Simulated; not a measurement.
# Ga3H, PBE with spin-orbit coupling: a self-consistent calculation at fixed positions

Program: an electronic-structure code (development build), plane waves with its own PAW datasets. The cell is a known structure type with other elements put in, then strained and with its atoms displaced. It was generated, and needn't be a real material.

## Input

Lengths are in Å, energies in eV and positions fractional. Keys for the starting density, mixing and convergence are left out.

```yaml
crystal:
  lattice:
    - [-0.009827, 3.615992, -0.022632]
    - [3.604737, -0.009827, -0.03565]
    - [1.839501, 1.829774, -4.328631]
  atoms:
    - { symbol: Ga, position: [0.527111, 0.607602, 0.016082] }
    - { symbol: H, position: [0.181936, 0.910304, 0.988556] }
    - { symbol: Ga, position: [0.658938, 0.28699, 0.494415] }
    - { symbol: Ga, position: [0.347293, 0.818375, 0.494931] }
kpoints:
  mp_grid: { grid: [5, 5, 4], shift: [0.0, 0.0, 0.5] }
magnetization:
  noncollinear: true
  spin_orbit: true
scf:
  occupations: { method: fermi_dirac }
hamiltonian:
  pseudopotentials: { kind: paw_fr }
  xc: pbe
basis:
  ecutwfc: 420
```

## Result

- Free energy: -11361.7514 eV per cell, -2840.4379 eV per atom (its zero depends on the PAW datasets)
- Energy extrapolated to zero smearing: -11361.7351 eV per cell
- Valence electrons: 40
- k-points at the start of the run: 50
- Spin: spinor wavefunctions, with every site's spin moment under 0.01 μB

Electrons near each atom are the smooth valence density's integral over a sphere (radii in Å: Ga 1.40, H 0.66). The spheres may overlap, only waves up to 11 Å⁻¹ are summed, and the values aren't ionic charges.

| Atom | Electrons |
|---|---|
| Ga 1 | 12.15 |
| H 2 | 0.62 |
| Ga 3 | 12.61 |
| Ga 4 | 12.55 |

Long-wave Fourier components of the smooth valence density, as its integral over the cell times exp(-iG·r), in electrons:

| h k l | d, Å | Re | Im |
|---|---|---|---|
| 0 0 1 | 4.299 | -9.89 | -1.73 |
| 1 0 1 | 3.348 | 1.91 | 2.10 |
| 0 1 1 | 3.348 | -8.10 | 7.73 |
| 1 0 0 | 3.318 | -19.8 | 1.19 |
| 0 1 0 | 3.301 | -5.04 | 5.72 |
| 1 -1 0 | 2.560 | -6.66 | -1.06 |
| 1 1 1 | 2.546 | -6.61 | -3.10 |
| 0 1 2 | 2.265 | -2.92 | 5.75 |
| 1 0 2 | 2.260 | -15.3 | 1.89 |
| 1 0 -1 | 2.232 | 1.12 | -0.44 |
| 0 1 -1 | 2.222 | -7.24 | 4.84 |
| 1 1 2 | 2.212 | 15.1 | -9.89 |
| 1 -1 -1 | 2.204 | 18.6 | 7.32 |
| 1 -1 1 | 2.195 | 18.9 | 6.79 |

This state isn't known to be the ground state.
